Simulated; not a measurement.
# S2CrCu, a composed functional: a self-consistent calculation at fixed positions

Program: an electronic-structure code (development build), plane waves with its own PAW datasets. The cell is strained, with displaced atoms. It was generated, and needn't be a real material.

## Input

Lengths are in Å, energies in eV and positions fractional. Keys for the starting density, mixing and convergence are left out.

```yaml
crystal:
  lattice:
    - [1.596843, 2.961891, -0.150043]
    - [-1.8103, 3.08513, -0.118678]
    - [-1.795645, 0.789995, 6.051844]
  atoms:
    - { symbol: S, position: [0.262487, 0.474551, 0.775889] }
    - { symbol: Cr, position: [0.846753, 0.270647, 0.578485], spin: 3.0 }
    - { symbol: S, position: [0.132059, 0.734638, 0.402035] }
    - { symbol: Cu, position: [0.011404, 0.990536, 0.004226], spin: 1.0 }
kpoints:
  mp_grid: { grid: [6, 6, 3], shift: [0, 0, 0] }
magnetization:
  spin_polarized: true
scf:
  occupations: { method: fermi_dirac }
hamiltonian:
  pseudopotentials: { kind: paw }
  xc:
    exchange: pbe
    correlation: pbe
    exx: { coeff: 0.34, omega: 0.294 }
basis:
  ecutwfc: 420
```

## Result

- Free energy: -11806.1274 eV per cell, -2951.5319 eV per atom (its zero depends on the PAW datasets)
- Energy extrapolated to zero smearing: -11806.1219 eV per cell
- Valence electrons: 45
- k-points at the start of the run: 56
- Spin: collinear
- Total spin moment of the cell: about 3.0 μB

Electrons near each atom are the smooth valence density's integral over a sphere (radii in Å: S 1.32, Cr 1.40, Cu 1.40). The spheres may overlap, only waves up to 11 Å⁻¹ are summed, and the values aren't ionic charges. The spin moments are the program's own, from other spheres that don't overlap.

| Atom | Electrons | Spin moment, μB |
|---|---|---|
| S 1 | 5.81 | -0.06 |
| Cr 2 | 14.08 | 2.64 |
| S 3 | 5.79 | -0.11 |
| Cu 4 | 18.55 | 0.01 |

Long-wave Fourier components of the smooth valence density, as the integral over the cell of the density times exp(-iG·r), in electrons:

| h k l | d, Å | Re | Im |
|---|---|---|---|
| 0 0 1 | 6.061 | 3.48 | 7.38 |
| 0 0 2 | 3.031 | 18.3 | -5.26 |
| 1 1 0 | 3.012 | 23.2 | -1.87 |
| 0 1 1 | 3.002 | 21.9 | 3.46 |
| 0 1 0 | 2.920 | 10.5 | -6.21 |
| 1 0 0 | 2.809 | 20.7 | 2.33 |
| 1 0 -1 | 2.790 | 10.6 | -7.44 |
| 1 1 1 | 2.781 | 8.58 | 5.81 |
| 1 1 -1 | 2.621 | 5.39 | 2.31 |
| 0 1 2 | 2.507 | 6.00 | -3.37 |
| 0 1 -1 | 2.370 | 8.86 | 8.57 |
| 1 0 1 | 2.361 | 5.87 | -4.82 |
| 1 0 -2 | 2.327 | 8.88 | 7.08 |
| 1 1 2 | 2.221 | 10.4 | -8.21 |

This state isn't known to be the ground state. A hybrid can settle in a wrong state on a partly filled d or f shell, so these values are doubtful.
